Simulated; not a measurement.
# Er2Co4, PBE: a self-consistent calculation at fixed positions

Program: an electronic-structure code (development build), plane waves with its own PAW datasets. The cell is a known structure type with other elements put in, then strained and with its atoms displaced. It was generated, and needn't be a real material.

## Input

Lengths are in Å, energies in eV and positions fractional. Keys for the starting density, mixing and convergence are left out.

```yaml
crystal:
  lattice:
    - [-0.00948, 3.536886, 3.565139]
    - [3.565167, -0.01959, 3.575249]
    - [3.544295, 3.526124, 0.001281]
  atoms:
    - { symbol: Er, position: [0.9226, 0.026734, 0.005188] }
    - { symbol: Er, position: [0.229027, 0.258668, 0.295327] }
    - { symbol: Co, position: [0.733137, 0.63337, 0.602105] }
    - { symbol: Co, position: [0.152382, 0.562194, 0.616163] }
    - { symbol: Co, position: [0.631475, 0.629545, 0.131026] }
    - { symbol: Co, position: [0.594837, 0.160483, 0.563219] }
kpoints:
  mp_grid: { grid: [5, 4, 5], shift: [0.0, 0.5, 0.0] }
magnetization:
  spin_polarized: false
scf:
  occupations: { method: fermi_dirac }
  lower_state_search: "off"
hamiltonian:
  pseudopotentials: { kind: paw }
  xc: pbe
basis:
  ecutwfc: 420
```

## Result

- Free energy: -44674.9666 eV per cell, -7445.8278 eV per atom (its zero depends on the PAW datasets)
- Energy extrapolated to zero smearing: -44674.3538 eV per cell
- Valence electrons: 112
- k-points at the start of the run: 50
- Spin: not polarised

Electrons near each atom are the smooth valence density's integral over a sphere (radii in Å: Er 1.40, Co 1.39). The spheres may overlap, only waves up to 11 Å⁻¹ are summed, and the values aren't ionic charges.

| Atom | Electrons |
|---|---|
| Er 1 | 20.34 |
| Er 2 | 20.40 |
| Co 3 | 17.33 |
| Co 4 | 17.39 |
| Co 5 | 16.84 |
| Co 6 | 17.09 |

Long-wave Fourier components of the smooth valence density, as its integral over the cell times exp(-iG·r), in electrons:

| h k l | d, Å | Re | Im |
|---|---|---|---|
| 0 1 0 | 4.126 | -9.07 | -5.71 |
| 1 0 0 | 4.111 | 2.62 | 12.2 |
| 1 1 1 | 4.096 | 10.0 | -10.1 |
| 0 0 1 | 4.094 | -13.3 | -3.95 |
| 1 1 0 | 3.570 | -13.5 | 6.98 |
| 0 1 1 | 3.559 | 6.47 | 3.37 |
| 1 0 1 | 3.541 | 1.73 | 13.5 |
| 1 2 1 | 2.525 | 24.8 | 9.07 |
| 1 -1 0 | 2.521 | 23.2 | 4.85 |
| 0 1 -1 | 2.517 | 26.3 | 9.22 |
| 1 0 -1 | 2.516 | 19.1 | 3.53 |
| 2 1 1 | 2.511 | 28.1 | 21.8 |
| 1 1 2 | 2.500 | 21.0 | 15.1 |
| 1 2 0 | 2.155 | 35.8 | 14.3 |

This state isn't known to be the ground state.
